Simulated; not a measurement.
# MoCuN2, PBE: a self-consistent calculation at fixed positions

Program: an electronic-structure code (development build), plane waves with its own PAW datasets. The cell is a known structure type with other elements put in, at an estimated volume. It was generated, and needn't be a real material.

## Input

Lengths are in Å, energies in eV and positions fractional. Keys for the starting density, mixing and convergence are left out.

```yaml
crystal:
  lattice:
    - [3.13497461, 0.0, 0.0]
    - [-1.56748781, 2.71497192, 0.0]
    - [0.0, -1.80997859, 5.81077007]
  atoms:
    - { symbol: Mo, position: [0.5, 0.0, 0.5], spin: 2, spin_axis: [1.0, 0.0, 0.0] }
    - { symbol: Cu, position: [0.0, 0.0, 0.0], spin: 1, spin_axis: [1.0, 0.0, 0.0] }
    - { symbol: "N", position: [0.119, 0.238, 0.357] }
    - { symbol: "N", position: [0.881, 0.762, 0.643] }
kpoints:
  mp_grid: { grid: [7, 7, 3], shift: [0.0, 0.0, 0.5] }
magnetization:
  noncollinear: true
  spin_orbit: false
  spin_spiral: { q: [0.0, 0.0, 0.0] }
scf:
  occupations: { method: cold, width: 0.0678 }
hamiltonian:
  pseudopotentials: { kind: paw }
  xc: pbe
basis:
  ecutwfc: 420
```

## Result

- Free energy: -12347.7136 eV per cell, -3086.9284 eV per atom (its zero depends on the PAW datasets)
- Energy extrapolated to zero smearing: -12347.7135 eV per cell
- Valence electrons: 43
- k-points at the start of the run: 44
- Spin: spinor wavefunctions, with every site's spin moment under 0.01 μB

Electrons near each atom are the smooth valence density's integral over a sphere (radii in Å: Mo 1.40, Cu 1.40, N 1.02). The spheres may overlap, only waves up to 11 Å⁻¹ are summed, and the values aren't ionic charges.

| Atom | Electrons |
|---|---|
| Mo 1 | 13.53 |
| Cu 2 | 18.32 |
| N 3 | 5.10 |
| N 4 | 5.10 |

Long-wave Fourier components of the smooth valence density, as its integral over the cell times exp(-iG·r), in electrons:

| h k l | d, Å | Re | Im |
|---|---|---|---|
| 0 0 1 | 5.811 | 0.26 | 0.00 |
| 0 0 2 | 2.905 | 20.1 | 0.00 |
| 0 1 -1 | 2.683 | 11.6 | 0.00 |
| 1 -1 0 | 2.683 | 11.6 | 0.00 |
| 1 0 0 | 2.683 | 11.6 | 0.00 |
| 0 1 0 | 2.592 | 20.4 | 0.00 |
| 1 -1 1 | 2.592 | 20.4 | 0.00 |
| 1 0 -1 | 2.592 | 20.4 | 0.00 |
| 1 -1 -1 | 2.304 | 13.0 | 0.00 |
| 0 1 -2 | 2.304 | 13.0 | 0.00 |
| 1 0 1 | 2.304 | 13.0 | 0.00 |
| 1 -1 2 | 2.142 | 3.24 | 0.00 |
| 0 1 1 | 2.142 | 3.24 | 0.00 |
| 1 0 -2 | 2.142 | 3.24 | 0.00 |

This state isn't known to be the ground state.
